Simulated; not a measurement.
# Cl4Fe2, LDA: a self-consistent calculation at fixed positions

Program: an electronic-structure code (development build), plane waves with its own PAW datasets. The cell is a known structure type with other elements put in, then strained and with its atoms displaced. It was generated, and needn't be a real material.

## Input

Lengths are in Å, energies in eV and positions fractional. Keys for the starting density, mixing and convergence are left out.

```yaml
crystal:
  lattice:
    - [-0.007967, 5.388215, 0.007018]
    - [5.375676, -0.007967, -0.006353]
    - [2.689933, 2.683409, -5.13697]
  atoms:
    - { symbol: Cl, position: [0.37496, 0.423571, 0.702288] }
    - { symbol: Cl, position: [0.564134, 0.171352, 0.283124] }
    - { symbol: Cl, position: [0.796806, 0.83955, 0.783591] }
    - { symbol: Cl, position: [0.155397, 0.644923, 0.208109] }
    - { symbol: Fe, position: [0.981702, 0.966693, 0.027753], spin: 4, spin_axis: [0.32537, 0.71226, -0.62195] }
    - { symbol: Fe, position: [0.699109, 0.248114, 0.51079], spin: 4, spin_axis: [-0.46245, 0.08774, 0.88229] }
kpoints:
  mp_grid: { grid: [4, 4, 4], shift: [0.5, 0.0, 0.0] }
magnetization:
  noncollinear: true
  spin_orbit: false
scf:
  occupations: { method: fermi_dirac, width: 0.0263 }
hamiltonian:
  pseudopotentials: { kind: paw }
  xc: lda
basis:
  ecutwfc: 420
```

## Result

- Free energy: -13017.7406 eV per cell, -2169.6234 eV per atom (its zero depends on the PAW datasets)
- Energy extrapolated to zero smearing: -13017.7325 eV per cell
- Valence electrons: 60
- k-points at the start of the run: 32
- Spin: spinor wavefunctions
- Total spin moment of the cell: about (-1.4, 7.5, 2.6) μB

Electrons near each atom are the smooth valence density's integral over a sphere (radii in Å: Cl 1.28, Fe 1.40). The spheres may overlap, only waves up to 11 Å⁻¹ are summed, and the values aren't ionic charges. The spin moments are the program's own, under a smooth weight round each atom that overlaps its neighbours', so an atom can show some of a neighbour's spin and they needn't add up to the total.

| Atom | Electrons | Spin moment (x, y, z), μB |
|---|---|---|
| Cl 1 | 6.22 | -0.04, 0.23, 0.08 |
| Cl 2 | 6.27 | -0.05, 0.28, 0.09 |
| Cl 3 | 6.16 | -0.03, 0.17, 0.06 |
| Cl 4 | 6.24 | -0.04, 0.23, 0.08 |
| Fe 5 | 15.19 | -0.54, 3.00, 1.02 |
| Fe 6 | 15.65 | -0.54, 3.01, 1.03 |

Long-wave Fourier components of the smooth valence density, as the integral over the cell of the density times exp(-iG·r), in electrons:

| h k l | d, Å | Re | Im |
|---|---|---|---|
| 0 0 1 | 5.137 | -0.39 | -1.48 |
| 1 0 0 | 4.777 | 5.04 | 13.4 |
| 0 1 1 | 4.768 | 12.3 | 16.8 |
| 1 0 1 | 4.767 | 16.6 | -13.6 |
| 0 1 0 | 4.758 | 10.8 | -9.13 |
| 1 -1 0 | 3.811 | 1.15 | -5.10 |
| 1 1 1 | 3.800 | 0.75 | -4.38 |
| 1 -1 -1 | 3.066 | 25.3 | -7.38 |
| 1 -1 1 | 3.056 | 17.5 | 12.9 |
| 1 1 0 | 3.055 | 21.1 | 20.5 |
| 1 1 2 | 3.055 | 24.3 | -11.7 |
| 1 0 -1 | 2.894 | 19.0 | -6.57 |
| 0 1 2 | 2.892 | 11.2 | -9.37 |
| 1 0 2 | 2.887 | 6.42 | 7.94 |

This state isn't known to be the ground state.
